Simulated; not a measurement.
# MnSn5Pd2, a composed functional: a self-consistent calculation at fixed positions

Program: an electronic-structure code (development build), plane waves with its own PAW datasets. The cell is a crystal's, with a point defect. It was generated, and needn't be a real material.

## Input

Lengths are in Å, energies in eV and positions fractional. Keys for the starting density, mixing and convergence are left out.

```yaml
crystal:
  lattice:
    - [-0.100605, 4.505187, 4.773576]
    - [4.164168, 0.055941, 4.61703]
    - [4.331542, 4.516016, -0.111434]
  atoms:
    - { symbol: Mn, position: [0.494535, 0.490974, 0.516487] }
    - { symbol: Sn, position: [0.785399, 0.218927, 0.213914] }
    - { symbol: Sn, position: [0.220866, 0.780784, 0.227077] }
    - { symbol: Sn, position: [0.211249, 0.802201, 0.777484] }
    - { symbol: Sn, position: [0.778372, 0.20654, 0.793959] }
    - { symbol: Sn, position: [0.216393, 0.219001, 0.782907] }
    - { symbol: Pd, position: [0.239349, 0.242127, 0.255401] }
    - { symbol: Pd, position: [0.744575, 0.759429, 0.747126] }
kpoints:
  mp_grid: { grid: [4, 4, 4], shift: [0.0, 0.0, 0.5] }
magnetization:
  spin_polarized: false
scf:
  occupations: { method: fermi_dirac }
  lower_state_search: "off"
hamiltonian:
  pseudopotentials: { kind: paw }
  xc: { exchange: { slater: 0.73, b88: 0.27 }, correlation: lyp }
basis:
  ecutwfc: 420
```

## Result

- Free energy: -46915.2708 eV per cell, -5864.4089 eV per atom (its zero depends on the PAW datasets)
- Energy extrapolated to zero smearing: -46915.1437 eV per cell
- Valence electrons: 121
- k-points at the start of the run: 32
- Spin: not polarised

Electrons near each atom are the smooth valence density's integral over a sphere (radii in Å: Mn 1.40, Sn 1.40, Pd 1.40). The spheres may overlap, only waves up to 11 Å⁻¹ are summed, and the values aren't ionic charges.

| Atom | Electrons |
|---|---|
| Mn 1 | 14.73 |
| Sn 2 | 12.45 |
| Sn 3 | 12.41 |
| Sn 4 | 12.54 |
| Sn 5 | 12.48 |
| Sn 6 | 12.44 |
| Pd 7 | 17.03 |
| Pd 8 | 17.03 |

Long-wave Fourier components of the smooth valence density, as its integral over the cell times exp(-iG·r), in electrons:

| h k l | d, Å | Re | Im |
|---|---|---|---|
| 0 0 1 | 5.307 | -2.34 | 12.3 |
| 1 0 0 | 5.284 | -0.95 | -11.5 |
| 1 1 1 | 5.135 | -3.63 | -11.1 |
| 0 1 0 | 5.049 | 1.75 | -11.9 |
| 1 1 0 | 4.744 | 16.4 | -4.78 |
| 1 0 1 | 4.482 | -4.47 | -0.03 |
| 0 1 1 | 4.292 | -3.82 | -0.15 |
| 1 0 -1 | 3.281 | 29.3 | 0.94 |
| 2 1 1 | 3.275 | 28.7 | -0.94 |
| 0 1 -1 | 3.241 | 29.1 | -4.79 |
| 1 1 2 | 3.124 | 12.1 | 0.88 |
| 1 2 1 | 3.093 | 28.7 | -0.23 |
| 1 -1 0 | 3.076 | 12.9 | 0.66 |
| 2 1 0 | 2.872 | -11.4 | 4.73 |

This state isn't known to be the ground state.
